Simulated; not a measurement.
# Ge2HgS4, a composed functional: a self-consistent calculation at fixed positions

Program: an electronic-structure code (development build), plane waves with its own PAW datasets. The cell is a known structure type with other elements put in, at an estimated volume. It was generated, and needn't be a real material.

## Input

Lengths are in Å, energies in eV and positions fractional. Keys for the starting density, mixing and convergence are left out.

```yaml
crystal:
  lattice:
    - [0.0, 5.592296, 0.0]
    - [5.592296, 0.0, 0.0]
    - [2.796148, 2.796148, -5.227493]
  atoms:
    - { symbol: Ge, position: [0.5, 0.5, 0.0] }
    - { symbol: Hg, position: [0.0, 0.0, 0.0] }
    - { symbol: Ge, position: [0.75, 0.25, 0.5] }
    - { symbol: S, position: [0.397, 0.417, 0.726] }
    - { symbol: S, position: [0.583, 0.123, 0.274] }
    - { symbol: S, position: [0.877, 0.857, 0.726] }
    - { symbol: S, position: [0.143, 0.603, 0.274] }
kpoints:
  mp_grid: { grid: [4, 4, 4], shift: [0.0, 0.0, 0.5] }
magnetization:
  spin_polarized: false
scf:
  occupations: { method: gaussian, width: 0.024 }
  lower_state_search: "off"
hamiltonian:
  pseudopotentials: { kind: paw }
  xc: { exchange: b88, correlation: lyp }
basis:
  ecutwfc: 420
```

## Result

- Free energy: -26077.7707 eV per cell, -3725.3958 eV per atom (its zero depends on the PAW datasets)
- Energy extrapolated to zero smearing: -26077.7696 eV per cell
- Valence electrons: 72
- k-points at the start of the run: 12
- Spin: not polarised

Electrons near each atom are the smooth valence density's integral over a sphere (radii in Å: Ge 1.40, Hg 1.40, S 1.32). The spheres may overlap, only waves up to 11 Å⁻¹ are summed, and the values aren't ionic charges.

| Atom | Electrons |
|---|---|
| Ge 1 | 13.09 |
| Hg 2 | 18.60 |
| Ge 3 | 13.00 |
| S 4 | 5.34 |
| S 5 | 5.34 |
| S 6 | 5.34 |
| S 7 | 5.34 |

Long-wave Fourier components of the smooth valence density, as its integral over the cell times exp(-iG·r), in electrons:

| h k l | d, Å | Re | Im |
|---|---|---|---|
| 0 0 1 | 5.228 | 14.0 | 0.00 |
| 0 1 0 | 4.931 | 3.26 | -10.9 |
| 0 1 1 | 4.931 | 3.26 | 10.9 |
| 1 0 0 | 4.931 | 3.26 | 10.9 |
| 1 0 1 | 4.931 | 3.26 | -10.9 |
| 1 1 1 | 3.954 | 15.0 | 0.00 |
| 1 -1 0 | 3.954 | 15.0 | 0.00 |
| 1 1 0 | 3.154 | 32.7 | 11.1 |
| 1 1 2 | 3.154 | 32.7 | -11.1 |
| 1 -1 1 | 3.154 | 32.7 | 11.1 |
| 1 -1 -1 | 3.154 | 32.7 | -11.1 |
| 0 1 2 | 2.958 | 3.97 | -9.80 |
| 0 1 -1 | 2.958 | 3.97 | 9.80 |
| 1 0 2 | 2.958 | 3.97 | 9.80 |

This state isn't known to be the ground state.
